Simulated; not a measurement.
# Tl2Ga2Se4, a composed functional: a self-consistent calculation at fixed positions

Program: an electronic-structure code (development build), plane waves with its own PAW datasets. The cell is disordered. It was generated, and needn't be a real material.

## Input

Lengths are in Å, energies in eV and positions fractional. Keys for the starting density, mixing and convergence are left out.

```yaml
crystal:
  lattice:
    - [6.119753, -0.425771, 0.41224]
    - [-1.152515, 5.746705, 0.251211]
    - [-0.332907, 0.421997, 6.179033]
  atoms:
    - { symbol: Tl, position: [0.533109, 0.951496, 0.434235] }
    - { symbol: Tl, position: [0.771298, 0.237091, 0.838486] }
    - { symbol: Ga, position: [0.382497, 0.790318, 0.946867] }
    - { symbol: Ga, position: [0.584975, 0.460631, 0.211002] }
    - { symbol: Se, position: [0.914633, 0.715263, 0.561358] }
    - { symbol: Se, position: [0.97029, 0.871565, 0.101035] }
    - { symbol: Se, position: [0.089045, 0.356845, 0.21596] }
    - { symbol: Se, position: [0.26589, 0.446142, 0.638703] }
kpoints:
  mp_grid: { grid: [3, 3, 3], shift: [0.5, 0.0, 0.0] }
magnetization:
  spin_polarized: false
scf:
  occupations: { method: fermi_dirac }
  lower_state_search: "off"
hamiltonian:
  pseudopotentials: { kind: paw }
  xc: { exchange: { rpbe: 0.33, pbe: 0.67 }, correlation: lda }
basis:
  ecutwfc: 420
```

## Result

- Free energy: -52765.5415 eV per cell, -6595.6927 eV per atom (its zero depends on the PAW datasets)
- Energy extrapolated to zero smearing: -52765.4449 eV per cell
- Valence electrons: 116
- k-points at the start of the run: 14
- Spin: not polarised

Electrons near each atom are the smooth valence density's integral over a sphere (radii in Å: Tl 1.40, Ga 1.40, Se 1.40). The spheres may overlap, only waves up to 11 Å⁻¹ are summed, and the values aren't ionic charges.

| Atom | Electrons |
|---|---|
| Tl 1 | 11.24 |
| Tl 2 | 11.27 |
| Ga 3 | 11.68 |
| Ga 4 | 11.67 |
| Se 5 | 14.80 |
| Se 6 | 14.77 |
| Se 7 | 14.79 |
| Se 8 | 14.81 |

Long-wave Fourier components of the smooth valence density, as its integral over the cell times exp(-iG·r), in electrons:

| h k l | d, Å | Re | Im |
|---|---|---|---|
| 0 0 1 | 6.152 | 1.57 | -8.73 |
| 1 0 0 | 5.931 | 9.51 | -0.89 |
| 0 1 0 | 5.619 | -12.7 | 9.12 |
| 1 -1 0 | 4.751 | 0.03 | 10.1 |
| 0 1 1 | 4.438 | 5.67 | -2.08 |
| 1 0 1 | 4.362 | 5.06 | -3.89 |
| 1 0 -1 | 4.184 | -0.32 | 4.50 |
| 0 1 -1 | 3.910 | 11.2 | -1.82 |
| 1 -1 -1 | 3.902 | 1.98 | 14.3 |
| 1 -1 1 | 3.633 | -7.94 | -11.4 |
| 1 1 0 | 3.629 | -1.85 | 13.9 |
| 1 1 1 | 3.284 | 19.4 | -12.1 |
| 0 0 2 | 3.076 | 0.08 | -20.9 |
| 1 1 -1 | 2.989 | 36.1 | -18.6 |

This state isn't known to be the ground state.
